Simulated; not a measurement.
# As2Cu6S8, PBE: a self-consistent calculation at fixed positions

Program: an electronic-structure code (development build), plane waves with its own PAW datasets. The cell is strained, with displaced atoms. It was generated, and needn't be a real material.

## Input

Lengths are in Å, energies in eV and positions fractional. Keys for the starting density, mixing and convergence are left out.

```yaml
crystal:
  lattice:
    - [7.33821, 0.06345, 0.016556]
    - [0.055123, 6.484516, 0.05765]
    - [0.01375, 0.055112, 6.247694]
  atoms:
    - { symbol: As, position: [0.991722, 0.207278, 0.006505] }
    - { symbol: As, position: [0.465841, 0.866286, 0.501753] }
    - { symbol: Cu, position: [0.021194, 0.861792, 0.518766] }
    - { symbol: Cu, position: [0.524081, 0.174432, 0.032487] }
    - { symbol: Cu, position: [0.733432, 0.665568, 0.9941] }
    - { symbol: Cu, position: [0.753083, 0.356031, 0.490728] }
    - { symbol: Cu, position: [0.264374, 0.617832, 0.022547] }
    - { symbol: Cu, position: [0.237555, 0.363407, 0.53163] }
    - { symbol: S, position: [0.012518, 0.189636, 0.368542] }
    - { symbol: S, position: [0.518756, 0.849851, 0.867946] }
    - { symbol: S, position: [0.979406, 0.865597, 0.864982] }
    - { symbol: S, position: [0.515833, 0.140215, 0.352042] }
    - { symbol: S, position: [0.759054, 0.657239, 0.383989] }
    - { symbol: S, position: [0.762452, 0.343818, 0.894386] }
    - { symbol: S, position: [0.249764, 0.695753, 0.424284] }
    - { symbol: S, position: [0.260424, 0.335237, 0.897596] }
kpoints:
  mp_grid: { grid: [3, 3, 3], shift: [0.5, 0.5, 0.5] }
magnetization:
  spin_polarized: false
scf:
  occupations: { method: fermi_dirac }
  lower_state_search: "off"
hamiltonian:
  pseudopotentials: { kind: paw }
  xc: pbe
basis:
  ecutwfc: 420
```

## Result

- Free energy: -56679.3786 eV per cell, -3542.4612 eV per atom (its zero depends on the PAW datasets)
- Energy extrapolated to zero smearing: -56679.3596 eV per cell
- Valence electrons: 192
- k-points at the start of the run: 14
- Spin: not polarised

Electrons near each atom are the smooth valence density's integral over a sphere (radii in Å: As 1.40, Cu 1.40, S 1.32). The spheres may overlap, only waves up to 11 Å⁻¹ are summed, and the values aren't ionic charges.

| Atom | Electrons |
|---|---|
| As 1 | 14.53 |
| As 2 | 14.67 |
| Cu 3 | 18.97 |
| Cu 4 | 19.03 |
| Cu 5 | 18.88 |
| Cu 6 | 18.82 |
| Cu 7 | 18.60 |
| Cu 8 | 18.62 |
| S 9 | 5.48 |
| S 10 | 5.49 |
| S 11 | 5.36 |
| S 12 | 5.82 |
| S 13 | 5.44 |
| S 14 | 5.74 |
| S 15 | 5.83 |
| S 16 | 5.69 |

Long-wave Fourier components of the smooth valence density, as its integral over the cell times exp(-iG·r), in electrons:

| h k l | d, Å | Re | Im |
|---|---|---|---|
| 1 0 0 | 7.337 | -0.99 | -0.42 |
| 0 1 0 | 6.483 | -11.0 | -5.42 |
| 0 0 1 | 6.247 | -0.02 | -1.06 |
| 1 1 0 | 4.900 | 1.76 | 4.36 |
| 1 -1 0 | 4.818 | -5.04 | 0.19 |
| 1 0 1 | 4.766 | -11.6 | 14.3 |
| 1 0 -1 | 4.747 | -16.3 | 3.61 |
| 0 1 1 | 4.539 | -11.7 | 0.02 |
| 0 1 -1 | 4.459 | -3.16 | 0.70 |
| 1 1 1 | 3.886 | -9.20 | 4.14 |
| 1 -1 -1 | 3.834 | 5.08 | 1.18 |
| 1 1 -1 | 3.825 | -9.03 | 8.37 |
| 1 -1 1 | 3.796 | 0.10 | 18.6 |
| 2 0 0 | 3.669 | -11.2 | -5.10 |

This state isn't known to be the ground state.
